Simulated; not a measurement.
# LuS2Cs, HSE06: a self-consistent calculation at fixed positions

Program: an electronic-structure code (development build), plane waves with its own PAW datasets. The cell is a known structure type with other elements put in, at an estimated volume, with no exact symmetry. It was generated, and needn't be a real material.

## Input

Lengths are in Å, energies in eV and positions fractional. Keys for the starting density, mixing and convergence are left out.

```yaml
crystal:
  lattice:
    - [1.9809755, 3.50433988, 0.03420629]
    - [-1.96160024, 3.49315314, -0.02290002]
    - [0.1024697, -2.32004612, 7.53122712]
  atoms:
    - { symbol: Lu, position: [0.511263, 0.467108, 0.505671] }
    - { symbol: S, position: [0.171115, 0.257818, 0.701446] }
    - { symbol: S, position: [0.74947, 0.752473, 0.303755] }
    - { symbol: Cs, position: [0.960845, 0.014437, 0.999358] }
kpoints:
  mp_grid: { grid: [3, 3, 2], shift: [0, 0, 0] }
magnetization:
  spin_polarized: false
scf:
  occupations: { method: fermi_dirac }
hamiltonian:
  pseudopotentials: { kind: paw }
  xc: hse06
basis:
  ecutwfc: 420
```

## Result

The hybrid ran on the mesh above. Its free energy and density were then corrected to a 5×5×3 mesh, by adding the change that a PBE run showed between the two meshes.

- Free energy: -22220.4304 eV per cell, -5555.1076 eV per atom (its zero depends on the PAW datasets)
- Valence electrons: 46
- k-points at the start of the run: 10
- Spin: not polarised

Electrons near each atom are the smooth valence density's integral over a sphere (radii in Å: Lu 1.40, S 1.32, Cs 1.40). The spheres may overlap, only waves up to 11 Å⁻¹ are summed, and the values aren't ionic charges.

| Atom | Electrons |
|---|---|
| Lu 1 | 22.77 |
| S 2 | 5.47 |
| S 3 | 5.43 |
| Cs 4 | 6.77 |

Long-wave Fourier components of the smooth valence density, as its integral over the cell times exp(-iG·r), in electrons:

| h k l | d, Å | Re | Im |
|---|---|---|---|
| 0 0 1 | 7.533 | -19.1 | 0.89 |
| 0 0 2 | 3.766 | 17.5 | -1.13 |
| 1 1 -1 | 3.456 | -13.7 | -2.41 |
| 1 0 0 | 3.417 | -13.0 | 2.64 |
| 0 1 0 | 3.375 | -14.2 | -4.09 |
| 1 1 0 | 3.345 | 15.5 | 1.67 |
| 0 1 -1 | 3.300 | 15.1 | 4.11 |
| 1 0 -1 | 3.268 | 15.4 | -1.45 |
| 1 0 1 | 2.975 | 24.2 | -0.02 |
| 1 1 -2 | 2.970 | 24.4 | 5.16 |
| 0 1 1 | 2.899 | 24.2 | 2.37 |
| 1 1 1 | 2.771 | -11.4 | -0.75 |
| 0 1 -2 | 2.762 | -10.4 | -4.75 |
| 1 0 -2 | 2.704 | -12.2 | 1.06 |

This state isn't known to be the ground state.
